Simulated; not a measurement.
# Hg3Si, PBEsol: a self-consistent calculation at fixed positions

Program: an electronic-structure code (development build), plane waves with its own PAW datasets. The cell is a known structure type with other elements put in, then strained and with its atoms displaced. It was generated, and needn't be a real material.

## Input

Lengths are in Å, energies in eV and positions fractional. Keys for the starting density, mixing and convergence are left out.

```yaml
crystal:
  lattice:
    - [4.460927, -0.005518, -0.008604]
    - [-0.005518, 4.406696, 0.020535]
    - [-0.008604, 0.020535, 4.391844]
  atoms:
    - { symbol: Hg, position: [0.01014, 0.48706, 0.456495] }
    - { symbol: Hg, position: [0.525812, 0.027493, 0.448918] }
    - { symbol: Hg, position: [0.474066, 0.451095, 0.061312] }
    - { symbol: Si, position: [0.023443, 0.053892, 0.90813] }
kpoints:
  mp_grid: { grid: [4, 4, 4], shift: [0.0, 0.5, 0.0] }
magnetization:
  spin_polarized: false
scf:
  occupations: { method: fermi_dirac }
  lower_state_search: "off"
hamiltonian:
  pseudopotentials: { kind: paw }
  xc: pbesol
basis:
  ecutwfc: 420
```

## Result

- Free energy: -41623.5716 eV per cell, -10405.8929 eV per atom (its zero depends on the PAW datasets)
- Energy extrapolated to zero smearing: -41623.5422 eV per cell
- Valence electrons: 64
- k-points at the start of the run: 32
- Spin: not polarised

Electrons near each atom are the smooth valence density's integral over a sphere (radii in Å: Hg 1.40, Si 1.40). The spheres may overlap, only waves up to 11 Å⁻¹ are summed, and the values aren't ionic charges.

| Atom | Electrons |
|---|---|
| Hg 1 | 18.63 |
| Hg 2 | 18.67 |
| Hg 3 | 18.72 |
| Si 4 | 2.88 |

Long-wave Fourier components of the smooth valence density, as its integral over the cell times exp(-iG·r), in electrons:

| h k l | d, Å | Re | Im |
|---|---|---|---|
| 1 0 0 | 4.461 | -13.4 | -1.34 |
| 0 1 0 | 4.407 | -13.2 | -9.47 |
| 0 0 1 | 4.392 | -13.8 | -14.0 |
| 1 -1 0 | 3.139 | -11.9 | 0.08 |
| 1 0 -1 | 3.136 | -10.9 | -9.23 |
| 1 1 0 | 3.131 | -12.6 | 9.36 |
| 0 1 1 | 3.125 | -12.4 | 3.84 |
| 1 0 1 | 3.123 | -11.4 | 2.67 |
| 0 1 -1 | 3.096 | -7.88 | -5.38 |
| 1 -1 -1 | 2.565 | 31.0 | -5.29 |
| 1 1 1 | 2.554 | 32.1 | 3.89 |
| 1 1 -1 | 2.545 | 25.9 | -1.54 |
| 1 -1 1 | 2.542 | 30.1 | -0.24 |
| 2 0 0 | 2.230 | 26.4 | -1.19 |

This state isn't known to be the ground state.
